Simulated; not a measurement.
# Mn2AuSb2, BLYP +U with spin-orbit coupling: a self-consistent calculation at fixed positions

Program: an electronic-structure code (development build), plane waves with its own PAW datasets. The cell is a crystal's, with a point defect. It was generated, and needn't be a real material.

## Input

Lengths are in Å, energies in eV and positions fractional. Keys for the starting density, mixing and convergence are left out.

```yaml
crystal:
  lattice:
    - [-3.144544, 0.07449, 3.239807]
    - [3.029502, -0.047348, 3.124765]
    - [-0.121838, 6.184235, 0.027142]
  atoms:
    - { symbol: Mn, position: [0.992998, 0.021396, 0.496534], spin: 4.5, spin_axis: [-0.0197, 0.9998, 0.00439] }
    - { symbol: Mn, position: [0.504854, 0.498467, 0.993468], spin: -4.5, spin_axis: [-0.0197, 0.9998, 0.00439] }
    - { symbol: Au, position: [0.514774, 0.001268, 0.740937] }
    - { symbol: Sb, position: [0.011484, 0.976223, 0.008417] }
    - { symbol: Sb, position: [0.469378, 0.499762, 0.492803] }
kpoints:
  mp_grid: { grid: [4, 4, 3], shift: [0.5, 0.5, 0.0] }
magnetization:
  noncollinear: true
  spin_orbit: true
scf:
  occupations: { method: cold, width: 0.1323 }
hamiltonian:
  pseudopotentials: { kind: paw_fr }
  xc: blyp
  hubbard:
    projectors: all-electron-ortho-atomic
    sites: [{ species: Mn, l: d, u_eff: 1.1 }]
basis:
  ecutwfc: 420
```

## Result

- Free energy: -34032.1253 eV per cell, -6806.4251 eV per atom (its zero depends on the PAW datasets)
- Energy extrapolated to zero smearing: -34032.1251 eV per cell
- Valence electrons: 79
- k-points at the start of the run: 48
- Spin: spinor wavefunctions
- Total spin moment of the cell: about (-0.4, 8.3, -1.3) μB

Electrons near each atom are the smooth valence density's integral over a sphere (radii in Å: Mn 1.40, Au 1.40, Sb 1.40). The spheres may overlap, only waves up to 11 Å⁻¹ are summed, and the values aren't ionic charges. The spin moments are the program's own, under a smooth weight round each atom that overlaps its neighbours', so an atom can show some of a neighbour's spin and they needn't add up to the total.

| Atom | Electrons | Spin moment (x, y, z), μB |
|---|---|---|
| Mn 1 | 13.91 | -0.25, 3.89, 0.47 |
| Mn 2 | 13.93 | -0.16, 3.50, -1.74 |
| Au 3 | 18.14 | -0.01, 0.10, -0.02 |
| Sb 4 | 13.13 | 0.00, -0.04, 0.01 |
| Sb 5 | 13.20 | 0.00, -0.04, 0.01 |

Eigenvalues of the Hubbard occupation matrices (spin and orbital together):

- Mn 1 3d: 0.04 0.08 0.12 0.15 0.17 0.97 0.98 0.99 0.99 1.00
- Mn 2 3d: 0.04 0.08 0.13 0.16 0.17 0.97 0.98 0.98 0.99 1.00

Long-wave Fourier components of the smooth valence density, as its integral over the cell times exp(-iG·r), in electrons:

| h k l | d, Å | Re | Im |
|---|---|---|---|
| 0 0 1 | 6.181 | -0.96 | 15.7 |
| 1 0 0 | 4.511 | -14.9 | -0.70 |
| 0 1 0 | 4.349 | 14.6 | -0.23 |
| 1 0 1 | 3.704 | -3.11 | -13.4 |
| 0 1 -1 | 3.595 | -3.30 | -9.69 |
| 1 0 -1 | 3.586 | -0.45 | 15.1 |
| 0 1 1 | 3.520 | -3.05 | 15.4 |
| 1 1 0 | 3.181 | 27.5 | 2.58 |
| 0 0 2 | 3.090 | 27.1 | -0.17 |
| 1 -1 0 | 3.084 | 26.6 | 2.21 |
| 1 1 1 | 2.837 | -0.24 | -12.0 |
| 1 1 -1 | 2.819 | 1.81 | 11.2 |
| 1 -1 1 | 2.804 | -0.20 | -17.1 |
| 1 -1 -1 | 2.717 | 1.55 | 5.63 |

This state isn't known to be the ground state.
